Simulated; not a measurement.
# AuNd2Si4N6, r2SCAN: a self-consistent calculation at fixed positions

Program: an electronic-structure code (development build), plane waves with its own PAW datasets. The cell is a known structure type with other elements put in, then strained and with its atoms displaced. It was generated, and needn't be a real material.

## Input

Lengths are in Å, energies in eV and positions fractional. Keys for the starting density, mixing and convergence are left out.

```yaml
crystal:
  lattice:
    - [4.075443, 0.052812, -0.056999]
    - [-1.991985, 3.303971, 0.096575]
    - [-2.252722, 1.40125, 16.554377]
  atoms:
    - { symbol: Au, position: [0.956455, 0.927229, 0.992596] }
    - { symbol: Nd, position: [0.466247, 0.587494, 0.297012] }
    - { symbol: Nd, position: [0.53287, 0.475342, 0.688219] }
    - { symbol: Si, position: [0.187776, 0.891671, 0.405277] }
    - { symbol: Si, position: [0.872453, 0.060966, 0.592589] }
    - { symbol: Si, position: [0.688347, 0.236174, 0.20502] }
    - { symbol: Si, position: [0.285916, 0.728698, 0.79705] }
    - { symbol: "N", position: [0.91432, 0.211916, 0.446314] }
    - { symbol: "N", position: [0.213202, 0.810734, 0.550841] }
    - { symbol: "N", position: [0.706422, 0.295446, 0.042344] }
    - { symbol: "N", position: [0.291197, 0.648784, 0.936122] }
    - { symbol: "N", position: [0.059859, 0.956685, 0.158395] }
    - { symbol: "N", position: [0.956907, 0.067005, 0.86005] }
kpoints:
  mp_grid: { grid: [5, 5, 2], shift: [0.0, 0.0, 0.5] }
magnetization:
  spin_polarized: false
scf:
  occupations: { method: fermi_dirac }
  lower_state_search: standard
hamiltonian:
  pseudopotentials: { kind: paw }
  xc: r2scan
total_charge: -1
basis:
  ecutwfc: 500
```

## Result

- Free energy: -32685.6042 eV per cell, -2514.2772 eV per atom (its zero depends on the PAW datasets)
- Energy extrapolated to zero smearing: -32685.2010 eV per cell
- Valence electrons: 94
- k-points at the start of the run: 25
- Spin: not polarised

Electrons near each atom are the smooth valence density's integral over a sphere (radii in Å: Au 1.40, Nd 1.40, Si 1.40, N 1.02). The spheres may overlap, only waves up to 11 Å⁻¹ are summed, and the values aren't ionic charges.

| Atom | Electrons |
|---|---|
| Au 1 | 17.65 |
| Nd 2 | 11.80 |
| Nd 3 | 11.84 |
| Si 4 | 3.08 |
| Si 5 | 3.28 |
| Si 6 | 3.22 |
| Si 7 | 3.07 |
| N 8 | 4.47 |
| N 9 | 4.48 |
| N 10 | 4.37 |
| N 11 | 4.36 |
| N 12 | 4.38 |
| N 13 | 4.39 |

Long-wave Fourier components of the smooth valence density, as its integral over the cell times exp(-iG·r), in electrons:

| h k l | d, Å | Re | Im |
|---|---|---|---|
| 0 0 1 | 16.488 | 11.2 | 0.59 |
| 0 0 2 | 8.244 | 7.53 | 1.38 |
| 0 0 3 | 5.496 | 22.8 | 7.20 |
| 0 0 4 | 4.122 | 14.0 | 5.25 |
| 1 0 0 | 3.508 | 7.20 | 1.04 |
| 1 0 -1 | 3.484 | 14.2 | 4.98 |
| 1 -1 -1 | 3.435 | 7.92 | -4.77 |
| 1 0 1 | 3.380 | 14.5 | 5.35 |
| 1 -1 0 | 3.379 | 18.9 | 2.70 |
| 1 -1 -2 | 3.346 | 9.18 | -2.45 |
| 1 0 -2 | 3.318 | 20.2 | -0.39 |
| 0 1 1 | 3.316 | 13.2 | 2.42 |
| 0 1 0 | 3.311 | 6.00 | 7.41 |
| 0 0 5 | 3.298 | 2.56 | -0.75 |

This state isn't known to be the ground state.
